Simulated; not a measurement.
# Sr2S2Cu2F2, revPBE with spin-orbit coupling: a self-consistent calculation at fixed positions

Program: an electronic-structure code (development build), plane waves with its own PAW datasets. The cell matches entry 1528746 of the Crystallography Open Database, at 1.029 times its volume per atom.

## Input

Lengths are in Å, energies in eV and positions fractional. Keys for the starting density, mixing and convergence are left out.

```yaml
crystal:
  lattice:
    - [3.994177, 0.0, 0.0]
    - [0.0, 3.994177, 0.0]
    - [0.0, 0.0, 8.742562]
  atoms:
    - { symbol: Sr, position: [0.25, 0.25, 0.1677] }
    - { symbol: Sr, position: [0.75, 0.75, 0.8323] }
    - { symbol: S, position: [0.25, 0.25, 0.6648] }
    - { symbol: S, position: [0.75, 0.75, 0.3352] }
    - { symbol: Cu, position: [0.25, 0.75, 0.0], spin: 1, spin_axis: [0.0, 0.0, 1.0] }
    - { symbol: Cu, position: [0.75, 0.25, 0.0], spin: 1, spin_axis: [0.0, 0.0, 1.0] }
    - { symbol: F, position: [0.25, 0.75, 0.5] }
    - { symbol: F, position: [0.75, 0.25, 0.5] }
kpoints:
  mp_grid: { grid: [5, 5, 2], shift: [0.5, 0.5, 0.0] }
magnetization:
  noncollinear: true
  spin_orbit: true
scf:
  occupations: { method: fermi_dirac, width: 0.1421 }
hamiltonian:
  pseudopotentials: { kind: paw_fr }
  xc: revpbe
total_charge: -1
basis:
  ecutwfc: 420
```

## Result

- Free energy: -23769.1716 eV per cell, -2971.1465 eV per atom (its zero depends on the PAW datasets)
- Energy extrapolated to zero smearing: -23768.9451 eV per cell
- Valence electrons: 85
- k-points at the start of the run: 12
- Spin: spinor wavefunctions
- Total spin moment of the cell: about (0.0, 0.0, 2.0) μB

Electrons near each atom are the smooth valence density's integral over a sphere (radii in Å: Sr 1.40, S 1.32, Cu 1.40, F 0.96). The spheres may overlap, only waves up to 11 Å⁻¹ are summed, and the values aren't ionic charges. The spin moments are the program's own, under a smooth weight round each atom that overlaps its neighbours', so an atom can show some of a neighbour's spin and they needn't add up to the total.

| Atom | Electrons | Spin moment (x, y, z), μB |
|---|---|---|
| Sr 1 | 8.48 | 0.00, 0.00, 0.02 |
| Sr 2 | 8.48 | 0.00, 0.00, 0.02 |
| S 3 | 5.04 | 0.00, 0.00, 0.46 |
| S 4 | 5.04 | 0.00, 0.00, 0.46 |
| Cu 5 | 18.80 | 0.00, 0.00, 0.04 |
| Cu 6 | 18.80 | 0.00, 0.00, 0.04 |
| F 7 | 6.59 | 0.00, 0.00, 0.28 |
| F 8 | 6.59 | 0.00, 0.00, 0.28 |

Long-wave Fourier components of the smooth valence density, as its integral over the cell times exp(-iG·r), in electrons:

| h k l | d, Å | Re | Im |
|---|---|---|---|
| 0 0 1 | 8.743 | 26.2 | 0.00 |
| 0 0 2 | 4.371 | 35.1 | 0.00 |
| 0 1 1 | 3.633 | -3.88 | 0.00 |
| 0 1 -1 | 3.633 | 3.88 | 0.00 |
| 1 0 1 | 3.633 | -3.88 | 0.00 |
| 1 0 -1 | 3.633 | 3.88 | 0.00 |
| 0 1 2 | 2.949 | -12.1 | 0.00 |
| 0 1 -2 | 2.949 | 12.1 | 0.00 |
| 1 0 2 | 2.949 | -12.1 | 0.00 |
| 1 0 -2 | 2.949 | 12.1 | 0.00 |
| 0 0 3 | 2.914 | 13.9 | 0.00 |
| 1 1 0 | 2.824 | 25.8 | 0.00 |
| 1 -1 0 | 2.824 | -25.8 | 0.00 |
| 1 1 1 | 2.688 | 15.4 | 0.00 |

This state isn't known to be the ground state.
